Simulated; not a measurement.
# Sr2Au2I2, r2SCAN0: a self-consistent calculation at fixed positions

Program: an electronic-structure code (development build), plane waves with its own PAW datasets. The cell is a known structure type with other elements put in, then strained and with its atoms displaced. It was generated, and needn't be a real material.

## Input

Lengths are in Å, energies in eV and positions fractional. Keys for the starting density, mixing and convergence are left out.

```yaml
crystal:
  lattice:
    - [4.575429, 0.00076, 0.002943]
    - [0.00076, 4.554558, -0.014869]
    - [0.005689, -0.028745, 8.976882]
  atoms:
    - { symbol: Sr, position: [0.039162, 0.527513, 0.1887] }
    - { symbol: Sr, position: [0.499905, 0.955515, 0.793139] }
    - { symbol: Au, position: [0.952131, 0.056124, 0.958232] }
    - { symbol: Au, position: [0.552674, 0.513714, 0.993494] }
    - { symbol: I, position: [0.062389, 0.457489, 0.66989] }
    - { symbol: I, position: [0.592445, 0.021896, 0.369962] }
kpoints:
  mp_grid: { grid: [3, 3, 1], shift: [0, 0, 0] }
magnetization:
  spin_polarized: false
scf:
  occupations: { method: fermi_dirac }
hamiltonian:
  pseudopotentials: { kind: paw }
  xc: r2scan0
basis:
  ecutwfc: 500
```

## Result

The hybrid ran on the mesh above. Its free energy and density were then corrected to a 4×4×2 mesh, by adding the change that an r2SCAN run showed between the two meshes.

- Free energy: -48493.0203 eV per cell, -8082.1700 eV per atom (its zero depends on the PAW datasets)
- Valence electrons: 92
- k-points at the start of the run: 5
- Spin: not polarised

Electrons near each atom are the smooth valence density's integral over a sphere (radii in Å: Sr 1.40, Au 1.40, I 1.40). The spheres may overlap, only waves up to 11 Å⁻¹ are summed, and the values aren't ionic charges.

| Atom | Electrons |
|---|---|
| Sr 1 | 8.03 |
| Sr 2 | 8.21 |
| Au 3 | 18.04 |
| Au 4 | 18.03 |
| I 5 | 15.16 |
| I 6 | 15.13 |

Long-wave Fourier components of the smooth valence density, as its integral over the cell times exp(-iG·r), in electrons:

| h k l | d, Å | Re | Im |
|---|---|---|---|
| 0 0 1 | 8.977 | 22.4 | 8.06 |
| 1 0 0 | 4.575 | 1.05 | 10.1 |
| 0 1 0 | 4.554 | -0.60 | -6.26 |
| 0 0 2 | 4.488 | 10.2 | 9.72 |
| 1 0 1 | 4.079 | 8.51 | 15.4 |
| 1 0 -1 | 4.074 | -4.80 | -3.61 |
| 0 1 -1 | 4.072 | -6.88 | 5.60 |
| 0 1 1 | 4.051 | -2.40 | -5.38 |
| 1 1 0 | 3.228 | -4.15 | 3.39 |
| 1 -1 0 | 3.227 | -5.87 | 17.5 |
| 0 1 -2 | 3.207 | 0.98 | -32.9 |
| 1 0 2 | 3.206 | -17.7 | -8.34 |
| 1 0 -2 | 3.202 | 7.02 | 28.1 |
| 0 1 2 | 3.187 | 2.99 | 27.2 |

This state isn't known to be the ground state.
